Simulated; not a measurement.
# Lu4Ru4B8, PBE: a self-consistent calculation at fixed positions

Program: an electronic-structure code (development build), plane waves with its own PAW datasets. The cell is strained, with displaced atoms. It was generated, and needn't be a real material.

## Input

Lengths are in Å, energies in eV and positions fractional. Keys for the starting density, mixing and convergence are left out.

```yaml
crystal:
  lattice:
    - [5.756325, 0.005705, -0.004759]
    - [0.005135, 5.200485, 0.000714]
    - [-0.005148, 0.000858, 6.209552]
  atoms:
    - { symbol: Lu, position: [0.016226, 0.252735, 0.165179] }
    - { symbol: Lu, position: [0.495586, 0.744202, 0.662678] }
    - { symbol: Lu, position: [0.508848, 0.255042, 0.333328] }
    - { symbol: Lu, position: [0.985954, 0.754296, 0.84601] }
    - { symbol: Ru, position: [0.190436, 0.248372, 0.677439] }
    - { symbol: Ru, position: [0.316384, 0.76005, 0.18572] }
    - { symbol: Ru, position: [0.685529, 0.24558, 0.817697] }
    - { symbol: Ru, position: [0.828693, 0.750307, 0.317314] }
    - { symbol: B, position: [0.36109, 0.081278, 0.959529] }
    - { symbol: B, position: [0.145878, 0.916836, 0.470121] }
    - { symbol: B, position: [0.861018, 0.415236, 0.534541] }
    - { symbol: B, position: [0.639486, 0.591129, 0.042953] }
    - { symbol: B, position: [0.650014, 0.913407, 0.036416] }
    - { symbol: B, position: [0.868917, 0.07821, 0.530646] }
    - { symbol: B, position: [0.132602, 0.579705, 0.464913] }
    - { symbol: B, position: [0.353772, 0.415599, 0.971572] }
kpoints:
  mp_grid: { grid: [3, 4, 3], shift: [0.0, 0.0, 0.5] }
magnetization:
  spin_polarized: false
scf:
  occupations: { method: fermi_dirac }
  lower_state_search: "off"
hamiltonian:
  pseudopotentials: { kind: paw }
  xc: pbe
basis:
  ecutwfc: 420
```

## Result

- Free energy: -83701.7286 eV per cell, -5231.3580 eV per atom (its zero depends on the PAW datasets)
- Energy extrapolated to zero smearing: -83701.5888 eV per cell
- Valence electrons: 188
- k-points at the start of the run: 19
- Spin: not polarised

Electrons near each atom are the smooth valence density's integral over a sphere (radii in Å: Lu 1.40, Ru 1.40, B 1.15). The spheres may overlap, only waves up to 11 Å⁻¹ are summed, and the values aren't ionic charges.

| Atom | Electrons |
|---|---|
| Lu 1 | 23.23 |
| Lu 2 | 23.17 |
| Lu 3 | 23.20 |
| Lu 4 | 23.21 |
| Ru 5 | 15.60 |
| Ru 6 | 15.59 |
| Ru 7 | 15.51 |
| Ru 8 | 15.66 |
| B 9 | 3.25 |
| B 10 | 3.31 |
| B 11 | 3.26 |
| B 12 | 3.27 |
| B 13 | 3.31 |
| B 14 | 3.26 |
| B 15 | 3.29 |
| B 16 | 3.20 |

Long-wave Fourier components of the smooth valence density, as its integral over the cell times exp(-iG·r), in electrons:

| h k l | d, Å | Re | Im |
|---|---|---|---|
| 0 0 1 | 6.210 | 0.53 | -1.62 |
| 1 0 0 | 5.756 | 0.71 | -0.35 |
| 0 1 0 | 5.200 | 0.20 | 0.11 |
| 1 0 -1 | 4.225 | 26.0 | 2.17 |
| 1 0 1 | 4.218 | 21.9 | -0.92 |
| 0 1 1 | 3.987 | -21.3 | 1.57 |
| 0 1 -1 | 3.986 | 23.7 | 0.41 |
| 1 1 0 | 3.863 | -0.99 | 0.68 |
| 1 -1 0 | 3.855 | 3.22 | -1.44 |
| 1 1 -1 | 3.281 | 7.23 | 0.98 |
| 1 1 1 | 3.279 | 7.89 | 1.68 |
| 1 -1 -1 | 3.277 | -7.25 | -2.27 |
| 1 -1 1 | 3.273 | -10.5 | 0.32 |
| 0 0 2 | 3.105 | -47.0 | 0.29 |

This state isn't known to be the ground state.
